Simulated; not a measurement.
# Cr2P2, PBE +U: a self-consistent calculation at fixed positions

Program: an electronic-structure code (development build), plane waves with its own PAW datasets. The cell is a known structure type with other elements put in, at an estimated volume. It was generated, and needn't be a real material.

## Input

Lengths are in Å, energies in eV and positions fractional. Keys for the starting density, mixing and convergence are left out.

```yaml
crystal:
  lattice:
    - [5.00571936, 2.50285968, 2.50285968]
    - [2.50285968, 5.00571936, 2.50285968]
    - [2.50285968, 2.50285968, 5.00571936]
  atoms:
    - { symbol: Cr, position: [0.0, 0.0, 0.0], spin: 3.0 }
    - { symbol: Cr, position: [0.5, 0.5, 0.5], spin: 3.0 }
    - { symbol: P, position: [0.25, 0.25, 0.25] }
    - { symbol: P, position: [0.75, 0.75, 0.75] }
kpoints:
  mp_grid: { grid: [6, 6, 6], shift: [0.5, 0.5, 0.5] }
magnetization:
  spin_polarized: true
scf:
  occupations: { method: fermi_dirac, width: 0.0132 }
hamiltonian:
  pseudopotentials: { kind: paw }
  xc: pbe
  hubbard:
    projectors: all-electron-ortho-atomic
    sites: [{ species: Cr, l: d, u_eff: 1.6 }]
basis:
  ecutwfc: 420
```

## Result

- Free energy: -8265.4496 eV per cell, -2066.3624 eV per atom (its zero depends on the PAW datasets)
- Energy extrapolated to zero smearing: -8265.4489 eV per cell
- Valence electrons: 38
- k-points at the start of the run: 28
- Spin: collinear
- Total spin moment of the cell: about 6.0 μB

Electrons near each atom are the smooth valence density's integral over a sphere (radii in Å: Cr 1.40, P 1.39). The spheres may overlap, only waves up to 11 Å⁻¹ are summed, and the values aren't ionic charges. The spin moments are the program's own, from other spheres that don't overlap.

| Atom | Electrons | Spin moment, μB |
|---|---|---|
| Cr 1 | 13.30 | 2.97 |
| Cr 2 | 13.30 | 2.97 |
| P 3 | 4.70 | -0.24 |
| P 4 | 4.70 | -0.24 |

Long-wave Fourier components of the smooth valence density, as the integral over the cell of the density times exp(-iG·r), in electrons:

| h k l | d, Å | Re | Im |
|---|---|---|---|
| 2 2 2 | 2.890 | 15.0 | 0.00 |
| 0 1 1 | 2.890 | 15.0 | 0.00 |
| 1 0 1 | 2.890 | 15.0 | 0.00 |
| 1 1 0 | 2.890 | 15.0 | 0.00 |
| 1 1 2 | 2.503 | 18.5 | 0.00 |
| 1 2 1 | 2.503 | 18.5 | 0.00 |
| 2 1 1 | 2.503 | 18.5 | 0.00 |
| 2 3 3 | 1.770 | 11.6 | 0.00 |
| 3 2 3 | 1.770 | 11.6 | 0.00 |
| 3 3 2 | 1.770 | 11.6 | 0.00 |
| 0 1 -1 | 1.770 | 11.6 | 0.00 |
| 1 0 -1 | 1.770 | 11.6 | 0.00 |
| 1 -1 0 | 1.770 | 11.6 | 0.00 |
| 0 0 2 | 1.509 | 9.54 | 0.00 |

This state isn't known to be the ground state.
